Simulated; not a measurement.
# CuMg7O8, r2SCAN +U: a self-consistent calculation at fixed positions

Program: an electronic-structure code (development build), plane waves with its own PAW datasets. The cell is a crystal's, with a point defect. It was generated, and needn't be a real material.

## Input

Lengths are in Å, energies in eV and positions fractional. Keys for the starting density, mixing and convergence are left out.

```yaml
crystal:
  lattice:
    - [0.0, 4.22967734, 4.22967734]
    - [4.22967734, 0.0, 4.22967734]
    - [4.22967734, 4.22967734, 0.0]
  atoms:
    - { symbol: Cu, position: [0.0, 0.0, 0.0], spin: -0.3 }
    - { symbol: Mg, position: [0.0, 0.0, 0.5] }
    - { symbol: Mg, position: [0.0, 0.5, 0.0] }
    - { symbol: Mg, position: [0.0, 0.5, 0.5] }
    - { symbol: Mg, position: [0.5, 0.0, 0.0] }
    - { symbol: Mg, position: [0.5, 0.0, 0.5] }
    - { symbol: Mg, position: [0.5, 0.5, 0.0] }
    - { symbol: Mg, position: [0.5, 0.5, 0.5] }
    - { symbol: O, position: [0.25, 0.25, 0.25] }
    - { symbol: O, position: [0.25, 0.25, 0.75] }
    - { symbol: O, position: [0.25, 0.75, 0.25] }
    - { symbol: O, position: [0.25, 0.75, 0.75] }
    - { symbol: O, position: [0.75, 0.25, 0.25] }
    - { symbol: O, position: [0.75, 0.25, 0.75] }
    - { symbol: O, position: [0.75, 0.75, 0.25] }
    - { symbol: O, position: [0.75, 0.75, 0.75] }
kpoints:
  mp_grid: { grid: [4, 4, 4], shift: [0.0, 0.0, 0.0] }
magnetization:
  spin_polarized: true
scf:
  occupations: { method: fermi_dirac }
  lower_state_search: "off"
hamiltonian:
  pseudopotentials: { kind: paw }
  xc: r2scan
  hubbard:
    projectors: all-electron-ortho-atomic
    sites: [{ species: Cu, l: d, u_eff: 6.05 }]
basis:
  ecutwfc: 500
total_charge: 1
```

## Result

- Free energy: -24694.1763 eV per cell, -1543.3860 eV per atom (its zero depends on the PAW datasets)
- Valence electrons: 136
- Spin: collinear
- Total spin moment of the cell: about -2.0 μB

Electrons near each atom are the smooth valence density's integral over a sphere (radii in Å: Cu 1.40, Mg 1.40, O 0.95). The spheres may overlap, only waves up to 11 Å⁻¹ are summed, and the values aren't ionic charges. The spin moments are the program's own, from other spheres that don't overlap.

| Atom | Electrons | Spin moment, μB |
|---|---|---|
| Cu 1 | 18.59 | -0.88 |
| Mg 2 | 9.59 | 0.00 |
| Mg 3 | 9.59 | 0.00 |
| Mg 4 | 9.59 | 0.00 |
| Mg 5 | 9.59 | 0.00 |
| Mg 6 | 9.59 | 0.00 |
| Mg 7 | 9.59 | 0.00 |
| Mg 8 | 9.53 | -0.02 |
| O 9 | 5.80 | 0.00 |
| O 10 | 5.74 | -0.18 |
| O 11 | 5.74 | -0.18 |
| O 12 | 5.74 | -0.18 |
| O 13 | 5.74 | -0.18 |
| O 14 | 5.74 | -0.18 |
| O 15 | 5.74 | -0.18 |
| O 16 | 5.80 | 0.00 |

Eigenvalues of the Hubbard occupation matrices (spin up; spin down):

- Cu 1 3d: 0.60 0.60 1.00 1.00 1.00; 0.99 0.99 1.00 1.00 1.00

Long-wave Fourier components of the smooth valence density, as its integral over the cell times exp(-iG·r), in electrons:

| h k l | d, Å | Re | Im |
|---|---|---|---|
| 0 0 1 | 4.884 | 8.36 | 0.00 |
| 0 1 0 | 4.884 | 8.36 | 0.00 |
| 1 0 0 | 4.884 | 8.36 | 0.00 |
| 1 1 1 | 4.884 | 8.36 | 0.00 |
| 0 1 1 | 4.230 | 7.90 | 0.00 |
| 1 0 1 | 4.230 | 7.90 | 0.00 |
| 1 1 0 | 4.230 | 7.90 | 0.00 |
| 0 1 -1 | 2.991 | 7.29 | 0.00 |
| 1 0 -1 | 2.991 | 7.29 | 0.00 |
| 1 1 2 | 2.991 | 7.29 | 0.00 |
| 1 2 1 | 2.991 | 7.29 | 0.00 |
| 1 -1 0 | 2.991 | 7.29 | 0.00 |
| 2 1 1 | 2.991 | 7.29 | 0.00 |
| 0 1 2 | 2.551 | 6.70 | 0.00 |

This state isn't known to be the ground state.
